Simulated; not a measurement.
# K2Hf2Sn2, r2SCAN: a self-consistent calculation at fixed positions

Program: an electronic-structure code (development build), plane waves with its own PAW datasets. The cell is a known structure type with other elements put in, then strained and with its atoms displaced. It was generated, and needn't be a real material.

## Input

Lengths are in Å, energies in eV and positions fractional. Keys for the starting density, mixing and convergence are left out.

```yaml
crystal:
  lattice:
    - [4.126297, -0.021822, 0.004077]
    - [-2.082047, 3.444742, 0.015944]
    - [0.012764, 0.065002, 12.779546]
  atoms:
    - { symbol: K, position: [0.375221, 0.688871, 0.00166] }
    - { symbol: K, position: [0.647628, 0.326972, 0.4994] }
    - { symbol: Hf, position: [0.310833, 0.629532, 0.675776] }
    - { symbol: Hf, position: [0.659286, 0.333896, 0.168222] }
    - { symbol: Sn, position: [0.988233, 0.019772, 0.28063] }
    - { symbol: Sn, position: [0.99604, 0.981337, 0.771481] }
kpoints:
  mp_grid: { grid: [5, 5, 2], shift: [0.5, 0.0, 0.0] }
magnetization:
  spin_polarized: false
scf:
  occupations: { method: methfessel_paxton, width: 0.0349 }
  lower_state_search: "off"
hamiltonian:
  pseudopotentials: { kind: paw }
  xc: r2scan
basis:
  ecutwfc: 500
```

## Result

- Free energy: -46622.7336 eV per cell, -7770.4556 eV per atom (its zero depends on the PAW datasets)
- Energy extrapolated to zero smearing: -46622.7334 eV per cell
- Valence electrons: 98
- k-points at the start of the run: 26
- Spin: not polarised

Electrons near each atom are the smooth valence density's integral over a sphere (radii in Å: K 1.40, Hf 1.40, Sn 1.40). The spheres may overlap, only waves up to 11 Å⁻¹ are summed, and the values aren't ionic charges.

| Atom | Electrons |
|---|---|
| K 1 | 7.93 |
| K 2 | 7.91 |
| Hf 3 | 24.11 |
| Hf 4 | 24.00 |
| Sn 5 | 12.50 |
| Sn 6 | 12.65 |

Long-wave Fourier components of the smooth valence density, as its integral over the cell times exp(-iG·r), in electrons:

| h k l | d, Å | Re | Im |
|---|---|---|---|
| 0 0 1 | 12.779 | 0.29 | 0.57 |
| 0 0 2 | 6.389 | -34.2 | -31.0 |
| 0 0 3 | 4.260 | 1.27 | -4.07 |
| 1 -1 0 | 3.554 | -2.86 | 1.44 |
| 1 0 0 | 3.520 | -6.18 | -0.19 |
| 0 1 0 | 3.433 | -8.88 | -2.44 |
| 1 -1 -1 | 3.427 | 26.3 | -6.86 |
| 1 -1 1 | 3.421 | -28.1 | -5.44 |
| 1 0 1 | 3.400 | 26.7 | 9.80 |
| 1 0 -1 | 3.388 | -32.5 | 4.35 |
| 0 1 1 | 3.325 | -26.9 | -6.71 |
| 0 1 -1 | 3.307 | 29.0 | -0.50 |
| 0 0 4 | 3.195 | 10.7 | 22.8 |
| 1 -1 -2 | 3.110 | -10.5 | -20.2 |

This state isn't known to be the ground state.
